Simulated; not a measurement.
# Cl6S2Pd, a composed functional: a self-consistent calculation at fixed positions

Program: an electronic-structure code (development build), plane waves with its own PAW datasets. The cell is disordered. It was generated, and needn't be a real material.

## Input

Lengths are in Å, energies in eV and positions fractional. Keys for the starting density, mixing and convergence are left out.

```yaml
crystal:
  lattice:
    - [6.56303, 0.176881, 0.269337]
    - [-0.901068, 6.356486, 0.45273]
    - [0.278644, 0.271364, 6.120503]
  atoms:
    - { symbol: Cl, position: [0.611042, 0.863961, 0.01932] }
    - { symbol: Cl, position: [0.429741, 0.458128, 0.304739] }
    - { symbol: S, position: [0.534328, 0.962875, 0.487673] }
    - { symbol: S, position: [0.814372, 0.273566, 0.146043] }
    - { symbol: Cl, position: [0.125984, 0.991287, 0.303528] }
    - { symbol: Cl, position: [0.653577, 0.552519, 0.695181] }
    - { symbol: Pd, position: [0.120774, 0.785372, 0.83548] }
    - { symbol: Cl, position: [0.902091, 0.196859, 0.650932] }
    - { symbol: Cl, position: [0.257635, 0.307037, 0.905302] }
kpoints:
  mp_grid: { grid: [3, 3, 3], shift: [0.5, 0.5, 0.0] }
magnetization:
  spin_polarized: false
scf:
  occupations: { method: cold, width: 0.2412 }
  lower_state_search: "off"
hamiltonian:
  pseudopotentials: { kind: paw }
  xc: { exchange: r2scan, correlation: pbe }
basis:
  ecutwfc: 500
```

## Result

- Free energy: -15288.0300 eV per cell, -1698.6700 eV per atom (its zero depends on the PAW datasets)
- Energy extrapolated to zero smearing: -15288.0496 eV per cell
- Valence electrons: 72
- k-points at the start of the run: 14
- Spin: not polarised

Electrons near each atom are the smooth valence density's integral over a sphere (radii in Å: Cl 1.28, S 1.32, Pd 1.40). The spheres may overlap, only waves up to 11 Å⁻¹ are summed, and the values aren't ionic charges.

| Atom | Electrons |
|---|---|
| Cl 1 | 5.94 |
| Cl 2 | 5.93 |
| S 3 | 4.61 |
| S 4 | 4.60 |
| Cl 5 | 5.97 |
| Cl 6 | 5.92 |
| Pd 7 | 16.63 |
| Cl 8 | 5.93 |
| Cl 9 | 5.95 |

Long-wave Fourier components of the smooth valence density, as its integral over the cell times exp(-iG·r), in electrons:

| h k l | d, Å | Re | Im |
|---|---|---|---|
| 1 0 0 | 6.498 | 4.18 | -6.16 |
| 0 1 0 | 6.352 | 5.86 | 5.93 |
| 0 0 1 | 6.066 | 7.61 | 11.2 |
| 1 -1 0 | 4.844 | 1.26 | -4.09 |
| 1 0 1 | 4.675 | 7.98 | 4.20 |
| 0 1 1 | 4.672 | -10.8 | 4.57 |
| 1 1 0 | 4.290 | 14.5 | -0.68 |
| 1 0 -1 | 4.227 | 1.81 | -15.5 |
| 0 1 -1 | 4.149 | 10.3 | 7.97 |
| 1 -1 -1 | 3.814 | -9.11 | 3.34 |
| 1 1 1 | 3.773 | -4.62 | 10.1 |
| 1 -1 1 | 3.757 | 5.02 | -7.31 |
| 1 1 -1 | 3.284 | 1.50 | 2.18 |
| 2 0 0 | 3.249 | 0.34 | -15.6 |

This state isn't known to be the ground state.
